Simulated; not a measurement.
# CuO6TeBa2, r2SCAN +U: a self-consistent calculation at fixed positions

Program: an electronic-structure code (development build), plane waves with its own PAW datasets. The cell is strained, with displaced atoms. It was generated, and needn't be a real material.

## Input

Lengths are in Å, energies in eV and positions fractional. Keys for the starting density, mixing and convergence are left out.

```yaml
crystal:
  lattice:
    - [-0.000135, 5.519801, 0.057511]
    - [5.76052, -0.000135, -0.13544]
    - [2.984888, 2.715377, -4.620167]
  atoms:
    - { symbol: Cu, position: [0.970601, 0.996086, 0.06875], spin: 1.0 }
    - { symbol: O, position: [0.250088, 0.285111, 0.97055] }
    - { symbol: O, position: [0.281323, 0.777401, 0.984885] }
    - { symbol: O, position: [0.801468, 0.750628, 0.921518] }
    - { symbol: O, position: [0.759931, 0.264956, 0.974129] }
    - { symbol: Te, position: [0.496012, 0.530007, 0.995427] }
    - { symbol: O, position: [0.269754, 0.255686, 0.455004] }
    - { symbol: O, position: [0.746132, 0.706024, 0.557579] }
    - { symbol: Ba, position: [0.781103, 0.269137, 0.487553] }
    - { symbol: Ba, position: [0.198016, 0.759513, 0.552287] }
kpoints:
  mp_grid: { grid: [4, 4, 4], shift: [0.0, 0.5, 0.5] }
magnetization:
  spin_polarized: true
scf:
  occupations: { method: cold, width: 0.0245 }
hamiltonian:
  pseudopotentials: { kind: paw }
  xc: r2scan
  hubbard:
    projectors: all-electron-ortho-atomic
    sites: [{ species: Cu, l: d, u_eff: 1.12 }]
    double_counting: amf
basis:
  ecutwfc: 500
```

## Result

- Free energy: -28968.5917 eV per cell, -2896.8592 eV per atom (its zero depends on the PAW datasets)
- Energy extrapolated to zero smearing: -28968.5917 eV per cell
- Valence electrons: 91
- k-points at the start of the run: 32
- Spin: collinear
- Total spin moment of the cell: about 1.0 μB

Electrons near each atom are the smooth valence density's integral over a sphere (radii in Å: Cu 1.40, O 0.95, Te 1.40, Ba 1.40). The spheres may overlap, only waves up to 11 Å⁻¹ are summed, and the values aren't ionic charges. The spin moments are the program's own, from other spheres that don't overlap.

| Atom | Electrons | Spin moment, μB |
|---|---|---|
| Cu 1 | 18.49 | 0.64 |
| O 2 | 5.69 | 0.08 |
| O 3 | 5.78 | 0.02 |
| O 4 | 5.82 | 0.03 |
| O 5 | 5.66 | 0.13 |
| Te 6 | 14.92 | 0.00 |
| O 7 | 5.63 | 0.01 |
| O 8 | 5.71 | 0.07 |
| Ba 9 | 7.36 | 0.00 |
| Ba 10 | 7.49 | 0.00 |

Eigenvalues of the Hubbard occupation matrices (spin up; spin down):

- Cu 1 3d: 0.98 0.99 0.99 0.99 1.00; 0.39 0.97 0.99 0.99 1.00

Long-wave Fourier components of the smooth valence density, as its integral over the cell times exp(-iG·r), in electrons:

| h k l | d, Å | Re | Im |
|---|---|---|---|
| 0 1 1 | 4.978 | -2.79 | -5.15 |
| 0 1 0 | 4.774 | 1.89 | 2.53 |
| 1 0 0 | 4.769 | 7.59 | 2.77 |
| 1 0 1 | 4.685 | -0.36 | -4.31 |
| 0 0 1 | 4.577 | 25.8 | 0.28 |
| 1 1 1 | 3.985 | 26.5 | -5.18 |
| 1 -1 0 | 3.982 | 26.3 | 1.05 |
| 1 -1 -1 | 3.076 | 17.2 | 10.8 |
| 1 1 2 | 3.032 | 19.8 | -15.2 |
| 1 1 0 | 2.980 | 20.6 | 0.90 |
| 1 -1 1 | 2.937 | 20.6 | 1.58 |
| 0 2 1 | 2.878 | 19.2 | -8.23 |
| 2 0 1 | 2.760 | 19.4 | -0.35 |
| 0 1 2 | 2.749 | 4.82 | -11.3 |

This state isn't known to be the ground state.
